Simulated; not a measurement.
# Bi2Ni4HoCl, r2SCAN: a self-consistent calculation at fixed positions

Program: an electronic-structure code (development build), plane waves with its own PAW datasets. The cell is a known structure type with other elements put in, at an estimated volume. It was generated, and needn't be a real material.

## Input

Lengths are in Å, energies in eV and positions fractional. Keys for the starting density, mixing and convergence are left out.

```yaml
crystal:
  lattice:
    - [3.934068, 0.0, 0.0]
    - [0.0, 3.934068, 0.0]
    - [0.0, 0.0, 9.304385]
  atoms:
    - { symbol: Bi, position: [0.5, 0.5, 0.7284] }
    - { symbol: Bi, position: [0.5, 0.5, 0.2716] }
    - { symbol: Ni, position: [0.5, 0.0, 0.847] }
    - { symbol: Ni, position: [0.0, 0.5, 0.847] }
    - { symbol: Ni, position: [0.5, 0.0, 0.153] }
    - { symbol: Ni, position: [0.0, 0.5, 0.153] }
    - { symbol: Ho, position: [0.0, 0.0, 0.0] }
    - { symbol: Cl, position: [0.0, 0.0, 0.5] }
kpoints:
  mp_grid: { grid: [5, 5, 2], shift: [0.0, 0.0, 0.5] }
magnetization:
  spin_polarized: false
scf:
  occupations: { method: methfessel_paxton, width: 0.0112 }
hamiltonian:
  pseudopotentials: { kind: paw }
  xc: r2scan
basis:
  ecutwfc: 500
```

## Result

- Free energy: -60607.8627 eV per cell, -7575.9828 eV per atom (its zero depends on the PAW datasets)
- Energy extrapolated to zero smearing: -60607.8626 eV per cell
- Valence electrons: 130
- k-points at the start of the run: 25 (the crystal's symmetry wasn't imposed)
- Spin: not polarised

Electrons near each atom are the smooth valence density's integral over a sphere (radii in Å: Bi 1.40, Ni 1.38, Ho 1.40, Cl 1.28). The spheres may overlap, only waves up to 11 Å⁻¹ are summed, and the values aren't ionic charges.

| Atom | Electrons |
|---|---|
| Bi 1 | 13.39 |
| Bi 2 | 13.39 |
| Ni 3 | 18.33 |
| Ni 4 | 18.33 |
| Ni 5 | 18.33 |
| Ni 6 | 18.33 |
| Ho 7 | 19.70 |
| Cl 8 | 6.15 |

Long-wave Fourier components of the smooth valence density, as its integral over the cell times exp(-iG·r), in electrons:

| h k l | d, Å | Re | Im |
|---|---|---|---|
| 0 0 1 | 9.304 | 49.3 | 0.00 |
| 0 0 2 | 4.652 | -20.9 | 0.00 |
| 0 1 0 | 3.934 | 0.70 | 0.00 |
| 1 0 0 | 3.934 | 0.70 | 0.00 |
| 0 1 1 | 3.623 | 13.2 | 0.00 |
| 0 1 -1 | 3.623 | 13.3 | 0.00 |
| 1 0 1 | 3.623 | 13.2 | 0.00 |
| 1 0 -1 | 3.623 | 13.3 | 0.00 |
| 0 0 3 | 3.102 | -37.2 | 0.00 |
| 0 1 2 | 3.004 | 32.3 | 0.00 |
| 0 1 -2 | 3.004 | 32.3 | 0.00 |
| 1 0 2 | 3.004 | 32.3 | 0.00 |
| 1 0 -2 | 3.004 | 32.3 | 0.00 |
| 1 1 0 | 2.782 | -22.1 | 0.00 |

This state isn't known to be the ground state.
